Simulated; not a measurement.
# Ni2Cl2O2, a composed functional: a self-consistent calculation at fixed positions

Program: an electronic-structure code (development build), plane waves with its own PAW datasets. The cell is a known structure type with other elements put in, at an estimated volume. It was generated, and needn't be a real material.

## Input

Lengths are in Å, energies in eV and positions fractional. Keys for the starting density, mixing and convergence are left out.

```yaml
crystal:
  lattice:
    - [3.729362, 0.0, 0.0]
    - [0.0, 3.325921, 0.0]
    - [0.0, 0.0, 7.901523]
  atoms:
    - { symbol: Ni, position: [0.0, 0.5, 0.122], spin: 2.0 }
    - { symbol: Ni, position: [0.5, 0.0, 0.878], spin: 2.0 }
    - { symbol: Cl, position: [0.0, 0.0, 0.32], spin: 0.0 }
    - { symbol: Cl, position: [0.5, 0.5, 0.68], spin: 0.0 }
    - { symbol: O, position: [0.0, 0.0, 0.935], spin: 0.0 }
    - { symbol: O, position: [0.5, 0.5, 0.065], spin: 0.0 }
kpoints:
  mp_grid: { grid: [5, 5, 3], shift: [0, 0, 0] }
magnetization:
  spin_polarized: true
scf:
  occupations: { method: fermi_dirac }
hamiltonian:
  pseudopotentials: { kind: paw }
  xc: { preset: r2scan0, exx: 0.2 }
basis:
  ecutwfc: 500
```

## Result

- Free energy: -14989.2587 eV per cell, -2498.2098 eV per atom (its zero depends on the PAW datasets)
- Energy extrapolated to zero smearing: -14989.2487 eV per cell
- Valence electrons: 62
- k-points at the start of the run: 18
- Spin: collinear
- Total spin moment of the cell: about 2.0 μB

Electrons near each atom are the smooth valence density's integral over a sphere (radii in Å: Ni 1.38, Cl 1.28, O 0.95). The spheres may overlap, only waves up to 11 Å⁻¹ are summed, and the values aren't ionic charges. The spin moments are the program's own, from other spheres that don't overlap.

| Atom | Electrons | Spin moment, μB |
|---|---|---|
| Ni 1 | 17.73 | 1.31 |
| Ni 2 | 17.73 | 1.31 |
| Cl 3 | 6.22 | -0.05 |
| Cl 4 | 6.22 | -0.05 |
| O 5 | 5.62 | -0.32 |
| O 6 | 5.62 | -0.32 |

Long-wave Fourier components of the smooth valence density, as its integral over the cell times exp(-iG·r), in electrons:

| h k l | d, Å | Re | Im |
|---|---|---|---|
| 0 0 1 | 7.902 | 29.7 | 0.00 |
| 0 0 2 | 3.951 | 1.97 | 0.00 |
| 1 0 1 | 3.373 | 0.00 | -22.9 |
| 1 0 -1 | 3.373 | 0.00 | 22.9 |
| 0 1 1 | 3.065 | 0.00 | 15.7 |
| 0 1 -1 | 3.065 | 0.00 | -15.7 |
| 1 0 2 | 2.712 | 0.00 | -15.0 |
| 1 0 -2 | 2.712 | 0.00 | 15.0 |
| 0 0 3 | 2.634 | -8.56 | 0.00 |
| 0 1 2 | 2.544 | 0.00 | 34.3 |
| 0 1 -2 | 2.544 | 0.00 | -34.3 |
| 1 1 0 | 2.482 | -11.6 | 0.00 |
| 1 -1 0 | 2.482 | -11.6 | 0.00 |
| 1 1 1 | 2.368 | -12.1 | 0.00 |

This state isn't known to be the ground state.
